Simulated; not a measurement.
# RbHgN3O6, a composed functional: a self-consistent calculation at fixed positions

Program: an electronic-structure code (development build), plane waves with its own PAW datasets. The cell is strained, with displaced atoms. It was generated, and needn't be a real material.

## Input

Lengths are in Å, energies in eV and positions fractional. Keys for the starting density, mixing and convergence are left out.

```yaml
crystal:
  lattice:
    - [5.537866, -0.123207, 0.046691]
    - [-0.123207, 5.292054, 0.040341]
    - [0.046691, 0.040341, 5.139046]
  atoms:
    - { symbol: Rb, position: [0.006749, 0.996505, 0.980537] }
    - { symbol: Hg, position: [0.499561, 0.506736, 0.510641] }
    - { symbol: "N", position: [0.962855, 0.512548, 0.457611] }
    - { symbol: "N", position: [0.491422, 0.986567, 0.507446] }
    - { symbol: "N", position: [0.473727, 0.479124, 0.018697] }
    - { symbol: O, position: [0.017044, 0.223467, 0.469204] }
    - { symbol: O, position: [0.007099, 0.773091, 0.514496] }
    - { symbol: O, position: [0.48279, 0.976648, 0.222564] }
    - { symbol: O, position: [0.49617, 0.997305, 0.762291] }
    - { symbol: O, position: [0.216228, 0.519723, 0.988616] }
    - { symbol: O, position: [0.763708, 0.497789, 0.022974] }
kpoints:
  mp_grid: { grid: [3, 4, 4], shift: [0.0, 0.0, 0.5] }
magnetization:
  spin_polarized: false
scf:
  occupations: { method: fermi_dirac, width: 0.1429 }
  lower_state_search: "off"
hamiltonian:
  pseudopotentials: { kind: paw }
  xc: { exchange: r2scan, correlation: pbe }
basis:
  ecutwfc: 500
```

## Result

- Free energy: -21643.3441 eV per cell, -1967.5767 eV per atom (its zero depends on the PAW datasets)
- Energy extrapolated to zero smearing: -21643.0813 eV per cell
- Valence electrons: 80
- k-points at the start of the run: 24
- Spin: not polarised

Electrons near each atom are the smooth valence density's integral over a sphere (radii in Å: Rb 1.40, Hg 1.40, N 1.02, O 0.95). The spheres may overlap, only waves up to 11 Å⁻¹ are summed, and the values aren't ionic charges.

| Atom | Electrons |
|---|---|
| Rb 1 | 7.51 |
| Hg 2 | 18.38 |
| N 3 | 4.75 |
| N 4 | 5.16 |
| N 5 | 4.69 |
| O 6 | 5.44 |
| O 7 | 5.59 |
| O 8 | 5.47 |
| O 9 | 5.71 |
| O 10 | 5.53 |
| O 11 | 5.39 |

Long-wave Fourier components of the smooth valence density, as its integral over the cell times exp(-iG·r), in electrons:

| h k l | d, Å | Re | Im |
|---|---|---|---|
| 1 0 0 | 5.533 | -12.7 | -1.66 |
| 0 1 0 | 5.287 | -12.8 | 2.38 |
| 0 0 1 | 5.138 | -12.7 | -0.47 |
| 1 -1 0 | 3.913 | 6.84 | -0.98 |
| 1 0 1 | 3.799 | 7.95 | -2.23 |
| 1 1 0 | 3.738 | 7.16 | -2.27 |
| 1 0 -1 | 3.732 | 6.19 | 0.77 |
| 0 1 1 | 3.715 | 5.17 | 0.61 |
| 0 1 -1 | 3.656 | 6.86 | -2.55 |
| 1 -1 1 | 3.114 | -3.71 | 1.44 |
| 1 -1 -1 | 3.112 | -4.12 | -1.32 |
| 1 1 1 | 3.057 | -5.30 | 3.83 |
| 1 1 -1 | 2.990 | 0.77 | 0.68 |
| 2 0 0 | 2.766 | 31.6 | 1.19 |

This state isn't known to be the ground state.
